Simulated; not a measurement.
# Nb2O7K2Cr, PBE: a self-consistent calculation at fixed positions

Program: an electronic-structure code (development build), plane waves with its own PAW datasets. The cell is a slab in vacuum. It was generated, and needn't be a real material.

## Input

Lengths are in Å, energies in eV and positions fractional. Keys for the starting density, mixing and convergence are left out.

```yaml
crystal:
  lattice:
    - [3.891736, 0.0, 0.0]
    - [1.975073, 10.839765, 0.0]
    - [0.0, 0.0, 12.680356]
  atoms:
    - { symbol: Nb, position: [0.355123, 0.210374, 0.040457] }
    - { symbol: Nb, position: [0.575892, 0.819995, 0.096215] }
    - { symbol: O, position: [0.646908, 0.660208, 0.14093] }
    - { symbol: O, position: [0.302738, 0.378289, 0.028819] }
    - { symbol: O, position: [0.517839, 0.022339, 0.059279] }
    - { symbol: O, position: [0.575572, 0.881704, 0.250709] }
    - { symbol: O, position: [0.065458, 0.834122, 0.089899] }
    - { symbol: O, position: [0.402248, 0.225187, 0.213082] }
    - { symbol: O, position: [0.898888, 0.191894, 0.055575] }
    - { symbol: K, position: [0.139999, 0.669336, 0.292476] }
    - { symbol: K, position: [0.792235, 0.423493, 0.165225] }
    - { symbol: Cr, position: [0.000783, 0.037652, 0.21586] }
kpoints:
  mp_grid: { grid: [5, 2, 1], shift: [0.0, 0.5, 0.0] }
magnetization:
  spin_polarized: false
scf:
  occupations: { method: fermi_dirac }
  lower_state_search: "off"
hamiltonian:
  pseudopotentials: { kind: paw }
  xc: pbe
basis:
  ecutwfc: 420
```

## Result

- Free energy: -19528.5645 eV per cell, -1627.3804 eV per atom (its zero depends on the PAW datasets)
- Energy extrapolated to zero smearing: -19528.3032 eV per cell
- Valence electrons: 100
- k-points at the start of the run: 5
- Spin: not polarised

Electrons near each atom are the smooth valence density's integral over a sphere (radii in Å: Nb 1.40, O 0.95, K 1.40, Cr 1.40). The spheres may overlap, only waves up to 11 Å⁻¹ are summed, and the values aren't ionic charges.

| Atom | Electrons |
|---|---|
| Nb 1 | 12.04 |
| Nb 2 | 11.93 |
| O 3 | 5.70 |
| O 4 | 5.67 |
| O 5 | 5.59 |
| O 6 | 5.51 |
| O 7 | 5.75 |
| O 8 | 5.44 |
| O 9 | 5.77 |
| K 10 | 7.82 |
| K 11 | 7.88 |
| Cr 12 | 12.42 |

Long-wave Fourier components of the smooth valence density, as its integral over the cell times exp(-iG·r), in electrons:

| h k l | d, Å | Re | Im |
|---|---|---|---|
| 0 0 1 | 12.680 | 54.5 | -63.9 |
| 0 1 0 | 10.840 | 18.5 | -2.84 |
| 0 1 1 | 8.239 | 16.1 | -23.0 |
| 0 1 -1 | 8.239 | 4.93 | 2.09 |
| 0 0 2 | 6.340 | -3.96 | -46.5 |
| 0 1 2 | 5.473 | -4.34 | -22.4 |
| 0 1 -2 | 5.473 | 0.08 | -2.94 |
| 0 2 0 | 5.420 | -12.8 | 1.53 |
| 0 2 1 | 4.984 | -12.6 | 9.34 |
| 0 2 -1 | 4.984 | -10.3 | 2.64 |
| 0 0 3 | 4.227 | -3.36 | -12.1 |
| 0 2 2 | 4.120 | -4.98 | 11.5 |
| 0 2 -2 | 4.120 | -18.1 | -0.20 |
| 0 1 3 | 3.938 | -0.45 | -6.32 |

This state isn't known to be the ground state.
